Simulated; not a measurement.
# Li2Nb2F6, PBE +U: a self-consistent calculation at fixed positions

Program: an electronic-structure code (development build), plane waves with its own PAW datasets. The cell is a known structure type with other elements put in, at an estimated volume. It was generated, and needn't be a real material.

## Input

Lengths are in Å, energies in eV and positions fractional. Keys for the starting density, mixing and convergence are left out.

```yaml
crystal:
  lattice:
    - [5.49346483, 0.0, 0.0]
    - [-2.74673192, 4.75748565, 0.0]
    - [-2.74673192, 1.58582822, 4.79835664]
  atoms:
    - { symbol: Li, position: [0.25, 0.75, 0.75], spin: 0.0 }
    - { symbol: Li, position: [0.75, 0.25, 0.25], spin: 0.0 }
    - { symbol: Nb, position: [0.0, 0.0, 0.0], spin: 1.0 }
    - { symbol: Nb, position: [0.5, 0.5, 0.5], spin: -1.0 }
    - { symbol: F, position: [0.1424, 0.25, 0.2499], spin: 0.0 }
    - { symbol: F, position: [0.75, 0.6425, 0.2499], spin: 0.0 }
    - { symbol: F, position: [0.3575, 0.8576, 0.2499], spin: 0.0 }
    - { symbol: F, position: [0.8576, 0.75, 0.7501], spin: 0.0 }
    - { symbol: F, position: [0.25, 0.3575, 0.7501], spin: 0.0 }
    - { symbol: F, position: [0.6425, 0.1424, 0.7501], spin: 0.0 }
kpoints:
  mp_grid: { grid: [4, 4, 4], shift: [0.0, 0.0, 0.0] }
magnetization:
  spin_polarized: true
scf:
  occupations: { method: fermi_dirac }
  lower_state_search: "off"
hamiltonian:
  pseudopotentials: { kind: paw }
  xc: pbe
  hubbard:
    projectors: all-electron-ortho-atomic
    sites: [{ species: Nb, l: d, u_eff: 2.4 }]
basis:
  ecutwfc: 420
```

## Result

- Free energy: -14365.4488 eV per cell, -1436.5449 eV per atom (its zero depends on the PAW datasets)
- Energy extrapolated to zero smearing: -14365.4416 eV per cell
- Valence electrons: 74
- k-points at the start of the run: 36 (the crystal's symmetry wasn't imposed)
- Spin: collinear
- Total spin moment of the cell: about 0.0 μB

Electrons near each atom are the smooth valence density's integral over a sphere (radii in Å: Li 1.40, Nb 1.40, F 0.96). The spheres may overlap, only waves up to 11 Å⁻¹ are summed, and the values aren't ionic charges. The spin moments are the program's own, from other spheres that don't overlap.

| Atom | Electrons | Spin moment, μB |
|---|---|---|
| Li 1 | 2.52 | 0.00 |
| Li 2 | 2.52 | 0.00 |
| Nb 3 | 11.85 | 1.35 |
| Nb 4 | 11.85 | -1.35 |
| F 5 | 6.79 | 0.00 |
| F 6 | 6.79 | 0.00 |
| F 7 | 6.79 | 0.00 |
| F 8 | 6.79 | 0.00 |
| F 9 | 6.79 | 0.00 |
| F 10 | 6.79 | 0.00 |

Long-wave Fourier components of the smooth valence density, as its integral over the cell times exp(-iG·r), in electrons:

| h k l | d, Å | Re | Im |
|---|---|---|---|
| 0 0 1 | 4.798 | 0.02 | 0.00 |
| 0 1 1 | 3.969 | 20.3 | 0.00 |
| 1 0 -1 | 3.969 | 20.3 | 0.00 |
| 1 -1 0 | 3.969 | 20.3 | 0.00 |
| 0 1 -1 | 2.870 | 10.7 | 0.00 |
| 1 0 1 | 2.870 | 10.7 | 0.00 |
| 1 -1 -2 | 2.870 | 10.7 | 0.00 |
| 1 1 0 | 2.747 | 1.91 | 0.00 |
| 1 -2 -1 | 2.747 | 1.91 | 0.00 |
| 2 -1 -1 | 2.747 | 1.91 | 0.00 |
| 0 0 2 | 2.399 | -21.3 | 0.00 |
| 1 1 -1 | 2.384 | 21.0 | 0.00 |
| 1 1 1 | 2.384 | -21.0 | 0.00 |
| 1 -2 0 | 2.384 | -21.0 | 0.00 |

This state isn't known to be the ground state.
